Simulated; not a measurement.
# As22Hf4V2Na2, r2SCAN: a self-consistent calculation at fixed positions

Program: an electronic-structure code (development build), plane waves with its own PAW datasets. The cell is a slab in vacuum. It was generated, and needn't be a real material.

## Input

Lengths are in Å, energies in eV and positions fractional. Keys for the starting density, mixing and convergence are left out.

```yaml
crystal:
  lattice:
    - [9.080257, 0.0, 0.0]
    - [2.270947, -6.390908, 0.0]
    - [0.0, 0.0, 22.463807]
  atoms:
    - { symbol: As, position: [0.928622, 0.299818, 0.046637] }
    - { symbol: As, position: [0.146778, 0.482132, 0.326701] }
    - { symbol: As, position: [0.24626, 0.862631, 0.17664] }
    - { symbol: As, position: [0.459965, 0.058669, 0.457938] }
    - { symbol: Hf, position: [0.849284, 0.590162, 0.114143] }
    - { symbol: Hf, position: [0.06506, 0.782721, 0.390976] }
    - { symbol: Hf, position: [0.324352, 0.573099, 0.110199] }
    - { symbol: Hf, position: [0.540507, 0.767342, 0.390312] }
    - { symbol: V, position: [0.696737, 0.176996, 0.252026] }
    - { symbol: V, position: [0.90649, 0.38105, 0.529414] }
    - { symbol: As, position: [0.584573, 0.578164, 0.111307] }
    - { symbol: As, position: [0.802835, 0.76892, 0.390485] }
    - { symbol: As, position: [0.71811, 0.829393, 0.033616] }
    - { symbol: As, position: [0.934673, 0.025425, 0.313297] }
    - { symbol: As, position: [0.329107, 0.794405, 0.027849] }
    - { symbol: As, position: [0.548944, 0.988632, 0.306722] }
    - { symbol: As, position: [0.452476, 0.331079, 0.188327] }
    - { symbol: As, position: [0.665919, 0.527661, 0.470364] }
    - { symbol: As, position: [0.839098, 0.366549, 0.195574] }
    - { symbol: As, position: [0.057995, 0.547163, 0.476606] }
    - { symbol: As, position: [0.04939, 0.714842, 0.064641] }
    - { symbol: As, position: [0.269255, 0.910583, 0.34341] }
    - { symbol: As, position: [0.121351, 0.444089, 0.160239] }
    - { symbol: As, position: [0.340171, 0.637859, 0.439457] }
    - { symbol: Na, position: [0.186958, 0.175399, 0.252677] }
    - { symbol: Na, position: [0.413414, 0.375301, 0.531224] }
    - { symbol: As, position: [0.383482, 0.284829, 0.040791] }
    - { symbol: As, position: [0.599208, 0.482227, 0.321542] }
    - { symbol: As, position: [0.782068, 0.882316, 0.179031] }
    - { symbol: As, position: [0.004845, 0.072457, 0.461017] }
kpoints:
  mp_grid: { grid: [2, 3, 1], shift: [0.0, 0.0, 0.0] }
magnetization:
  spin_polarized: false
scf:
  occupations: { method: fermi_dirac }
  lower_state_search: "off"
hamiltonian:
  pseudopotentials: { kind: paw }
  xc: r2scan
basis:
  ecutwfc: 500
```

## Result

- Free energy: -178744.2577 eV per cell, -5958.1419 eV per atom (its zero depends on the PAW datasets)
- Energy extrapolated to zero smearing: -178743.8880 eV per cell
- Valence electrons: 478
- k-points at the start of the run: 4
- Spin: not polarised

Electrons near each atom are the smooth valence density's integral over a sphere (radii in Å: As 1.40, Hf 1.40, V 1.40, Na 1.40). The spheres may overlap, only waves up to 11 Å⁻¹ are summed, and the values aren't ionic charges.

| Atom | Electrons |
|---|---|
| As 1 | 13.81 |
| As 2 | 13.91 |
| As 3 | 13.92 |
| As 4 | 13.93 |
| Hf 5 | 24.94 |
| Hf 6 | 24.79 |
| Hf 7 | 24.96 |
| Hf 8 | 24.92 |
| V 9 | 12.30 |
| V 10 | 11.97 |
| As 11 | 14.15 |
| As 12 | 14.16 |
| As 13 | 13.80 |
| As 14 | 14.02 |
| As 15 | 13.84 |
| As 16 | 14.01 |
| As 17 | 13.97 |
| As 18 | 14.08 |
| As 19 | 14.05 |
| As 20 | 14.06 |
| As 21 | 13.98 |
| As 22 | 14.06 |
| As 23 | 14.04 |
| As 24 | 14.08 |
| Na 25 | 8.55 |
| Na 26 | 8.32 |
| As 27 | 13.78 |
| As 28 | 13.96 |
| As 29 | 13.98 |
| As 30 | 13.96 |

Long-wave Fourier components of the smooth valence density, as its integral over the cell times exp(-iG·r), in electrons:

| h k l | d, Å | Re | Im |
|---|---|---|---|
| 0 0 1 | 22.464 | -23.7 | -274 |
| 0 0 2 | 11.232 | 56.9 | -8.90 |
| 1 0 0 | 8.556 | 3.85 | -3.36 |
| 1 0 1 | 7.996 | 0.51 | -0.49 |
| 1 0 -1 | 7.996 | -2.82 | -2.76 |
| 0 0 3 | 7.488 | -22.1 | -140 |
| 1 0 2 | 6.806 | 10.9 | -23.7 |
| 1 0 -2 | 6.806 | 1.56 | -1.56 |
| 0 1 0 | 6.391 | -57.2 | 71.5 |
| 1 1 0 | 6.214 | 3.94 | 0.95 |
| 0 1 1 | 6.147 | 10.9 | 9.35 |
| 0 1 -1 | 6.147 | -72.5 | -25.6 |
| 1 1 1 | 5.989 | -1.06 | 7.80 |
| 1 1 -1 | 5.989 | -17.4 | 24.1 |

This state isn't known to be the ground state.
